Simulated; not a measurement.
# RbGe3Hg, r2SCAN: a self-consistent calculation at fixed positions

Program: an electronic-structure code (development build), plane waves with its own PAW datasets. The cell is a crystal's, with a point defect. It was generated, and needn't be a real material.

## Input

Lengths are in Å, energies in eV and positions fractional. Keys for the starting density, mixing and convergence are left out.

```yaml
crystal:
  lattice:
    - [4.766857, -0.080142, -0.15456]
    - [-0.080142, 4.768537, -0.06174]
    - [-0.15456, -0.06174, 4.816402]
  atoms:
    - { symbol: Rb, position: [0.948957, 0.985536, 0.009368] }
    - { symbol: Ge, position: [0.523486, 0.499861, 0.503538] }
    - { symbol: Ge, position: [0.957917, 0.511249, 0.459702] }
    - { symbol: Hg, position: [0.499118, 0.021504, 0.484801] }
    - { symbol: Ge, position: [0.448922, 0.50531, 0.968948] }
kpoints:
  mp_grid: { grid: [4, 4, 4], shift: [0.0, 0.0, 0.0] }
magnetization:
  spin_polarized: false
scf:
  occupations: { method: fermi_dirac }
  lower_state_search: "off"
hamiltonian:
  pseudopotentials: { kind: paw }
  xc: r2scan
basis:
  ecutwfc: 500
```

## Result

- Free energy: -30010.1149 eV per cell, -6002.0230 eV per atom (its zero depends on the PAW datasets)
- Energy extrapolated to zero smearing: -30010.0679 eV per cell
- Valence electrons: 71
- k-points at the start of the run: 36
- Spin: not polarised

Electrons near each atom are the smooth valence density's integral over a sphere (radii in Å: Rb 1.40, Ge 1.40, Hg 1.40). The spheres may overlap, only waves up to 11 Å⁻¹ are summed, and the values aren't ionic charges.

| Atom | Electrons |
|---|---|
| Rb 1 | 7.55 |
| Ge 2 | 13.86 |
| Ge 3 | 13.15 |
| Hg 4 | 18.84 |
| Ge 5 | 12.96 |

Long-wave Fourier components of the smooth valence density, as its integral over the cell times exp(-iG·r), in electrons:

| h k l | d, Å | Re | Im |
|---|---|---|---|
| 0 0 1 | 4.808 | -21.6 | -2.36 |
| 0 1 0 | 4.765 | -12.9 | -0.40 |
| 1 0 0 | 4.757 | -21.8 | 2.98 |
| 1 0 -1 | 3.497 | 8.03 | -2.19 |
| 0 1 -1 | 3.432 | 1.48 | 3.16 |
| 1 -1 0 | 3.427 | 1.23 | -2.19 |
| 0 1 1 | 3.339 | 1.38 | 0.68 |
| 1 1 0 | 3.309 | 0.75 | 3.03 |
| 1 0 1 | 3.277 | 10.1 | -9.26 |
| 1 -1 -1 | 2.827 | 24.7 | 5.06 |
| 1 1 -1 | 2.812 | 24.2 | 0.53 |
| 1 -1 1 | 2.755 | 21.3 | 14.9 |
| 1 1 1 | 2.648 | 21.5 | 10.4 |
| 0 0 2 | 2.404 | 36.2 | 8.42 |

This state isn't known to be the ground state.
